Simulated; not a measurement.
# BeC, r2SCAN0: a self-consistent calculation at fixed positions

Program: an electronic-structure code (development build), plane waves with its own PAW datasets. The cell is a known structure type with other elements put in, then strained and with its atoms displaced. It was generated, and needn't be a real material.

## Input

Lengths are in Å, energies in eV and positions fractional. Keys for the starting density, mixing and convergence are left out.

```yaml
crystal:
  lattice:
    - [0.001377, 1.915649, 1.884536]
    - [1.868621, 0.024508, 1.861405]
    - [1.900464, 1.924359, -0.007334]
  atoms:
    - { symbol: Be, position: [0.981508, 0.981723, 0.024112] }
    - { symbol: C, position: [0.486312, 0.495342, 0.526261] }
kpoints:
  mp_grid: { grid: [5, 5, 5], shift: [0, 0, 0] }
magnetization:
  spin_polarized: false
scf:
  occupations: { method: methfessel_paxton, width: 0.297 }
hamiltonian:
  pseudopotentials: { kind: paw }
  xc: r2scan0
basis:
  ecutwfc: 500
```

## Result

The hybrid ran on the mesh above. Its free energy and density were then corrected to a 8×8×8 mesh, by adding the change that an r2SCAN run showed between the two meshes.

- Free energy: -341.6074 eV per cell, -170.8037 eV per atom (its zero depends on the PAW datasets)
- Valence electrons: 6
- k-points at the start of the run: 63
- Spin: not polarised

Electrons near each atom are the smooth valence density's integral over a sphere (radii in Å: Be 1.31, C 1.06). The spheres may overlap, only waves up to 11 Å⁻¹ are summed, and the values aren't ionic charges.

| Atom | Electrons |
|---|---|
| Be 1 | 3.23 |
| C 2 | 3.76 |

Long-wave Fourier components of the smooth valence density, as its integral over the cell times exp(-iG·r), in electrons:

| h k l | d, Å | Re | Im |
|---|---|---|---|
| 0 0 1 | 2.200 | -1.25 | 0.22 |
| 1 1 1 | 2.188 | -1.26 | 0.11 |
| 1 0 0 | 2.187 | -1.27 | -0.10 |
| 0 1 0 | 2.151 | -1.25 | -0.01 |
| 1 0 1 | 1.907 | 1.04 | -0.08 |
| 0 1 1 | 1.883 | 0.98 | -0.13 |
| 1 1 0 | 1.876 | 0.97 | 0.11 |
| 1 1 2 | 1.352 | 0.14 | -0.05 |
| 2 1 1 | 1.343 | 0.16 | -0.01 |
| 1 0 -1 | 1.340 | 0.15 | 0.04 |
| 0 1 -1 | 1.332 | 0.16 | 0.03 |
| 1 -1 0 | 1.329 | 0.17 | 0.01 |
| 1 2 1 | 1.319 | 0.15 | -0.02 |
| 2 1 2 | 1.154 | -0.10 | 0.02 |

This state isn't known to be the ground state.
